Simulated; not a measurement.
# VSi7C8, r2SCAN: a self-consistent calculation at fixed positions

Program: an electronic-structure code (development build), plane waves with its own PAW datasets. The cell is a crystal's, with a point defect. It was generated, and needn't be a real material.

## Input

Lengths are in Å, energies in eV and positions fractional. Keys for the starting density, mixing and convergence are left out.

```yaml
crystal:
  lattice:
    - [0.0, 4.33628695, 4.33628695]
    - [4.33628695, 0.0, 4.33628695]
    - [4.33628695, 4.33628695, 0.0]
  atoms:
    - { symbol: V, position: [0.0, 0.0, 0.0], spin: 2.0 }
    - { symbol: Si, position: [0.0, 0.0, 0.5] }
    - { symbol: Si, position: [0.0, 0.5, 0.0] }
    - { symbol: Si, position: [0.0, 0.5, 0.5] }
    - { symbol: Si, position: [0.5, 0.0, 0.0] }
    - { symbol: Si, position: [0.5, 0.0, 0.5] }
    - { symbol: Si, position: [0.5, 0.5, 0.0] }
    - { symbol: Si, position: [0.5, 0.5, 0.5] }
    - { symbol: C, position: [0.124608749, 0.124608749, 0.124608749] }
    - { symbol: C, position: [0.124608749, 0.124608749, 0.626173753] }
    - { symbol: C, position: [0.124608749, 0.626173753, 0.124608749] }
    - { symbol: C, position: [0.125, 0.625, 0.625] }
    - { symbol: C, position: [0.626173753, 0.124608749, 0.124608749] }
    - { symbol: C, position: [0.625, 0.125, 0.625] }
    - { symbol: C, position: [0.625, 0.625, 0.125] }
    - { symbol: C, position: [0.625, 0.625, 0.625] }
kpoints:
  mp_grid: { grid: [4, 4, 4], shift: [0.0, 0.0, 0.0] }
magnetization:
  spin_polarized: true
scf:
  occupations: { method: fermi_dirac }
hamiltonian:
  pseudopotentials: { kind: paw }
  xc: r2scan
basis:
  ecutwfc: 500
total_charge: -1
```

## Result

- Free energy: -9394.0902 eV per cell, -587.1306 eV per atom (its zero depends on the PAW datasets)
- Energy extrapolated to zero smearing: -9394.0454 eV per cell
- Valence electrons: 74
- k-points at the start of the run: 8
- Spin: collinear
- Total spin moment of the cell: about 1.7 μB

Electrons near each atom are the smooth valence density's integral over a sphere (radii in Å: V 1.40, Si 1.40, C 1.06). The spheres may overlap, only waves up to 11 Å⁻¹ are summed, and the values aren't ionic charges. The spin moments are the program's own, from other spheres that don't overlap.

| Atom | Electrons | Spin moment, μB |
|---|---|---|
| V 1 | 13.66 | 0.99 |
| Si 2 | 4.65 | 0.01 |
| Si 3 | 4.65 | 0.01 |
| Si 4 | 4.65 | 0.01 |
| Si 5 | 4.65 | 0.01 |
| Si 6 | 4.65 | 0.01 |
| Si 7 | 4.65 | 0.01 |
| Si 8 | 4.64 | 0.00 |
| C 9 | 4.36 | -0.01 |
| C 10 | 4.36 | -0.01 |
| C 11 | 4.36 | -0.01 |
| C 12 | 4.34 | 0.00 |
| C 13 | 4.36 | -0.01 |
| C 14 | 4.34 | 0.00 |
| C 15 | 4.34 | 0.00 |
| C 16 | 4.34 | 0.00 |

Long-wave Fourier components of the smooth valence density, as its integral over the cell times exp(-iG·r), in electrons:

| h k l | d, Å | Re | Im |
|---|---|---|---|
| 0 0 1 | 5.007 | 8.48 | -0.02 |
| 0 1 0 | 5.007 | 8.48 | -0.02 |
| 1 0 0 | 5.007 | 8.48 | -0.02 |
| 1 1 1 | 5.007 | 8.48 | 0.02 |
| 0 1 1 | 4.336 | 8.24 | 0.00 |
| 1 0 1 | 4.336 | 8.24 | 0.00 |
| 1 1 0 | 4.336 | 8.24 | 0.00 |
| 1 2 1 | 3.066 | 7.46 | 0.00 |
| 2 1 1 | 3.066 | 7.46 | 0.00 |
| 0 1 -1 | 3.066 | 7.46 | 0.00 |
| 1 0 -1 | 3.066 | 7.46 | 0.00 |
| 1 1 2 | 3.066 | 7.46 | 0.00 |
| 1 -1 0 | 3.066 | 7.46 | 0.00 |
| 0 1 2 | 2.615 | 6.92 | 0.01 |

This state isn't known to be the ground state.
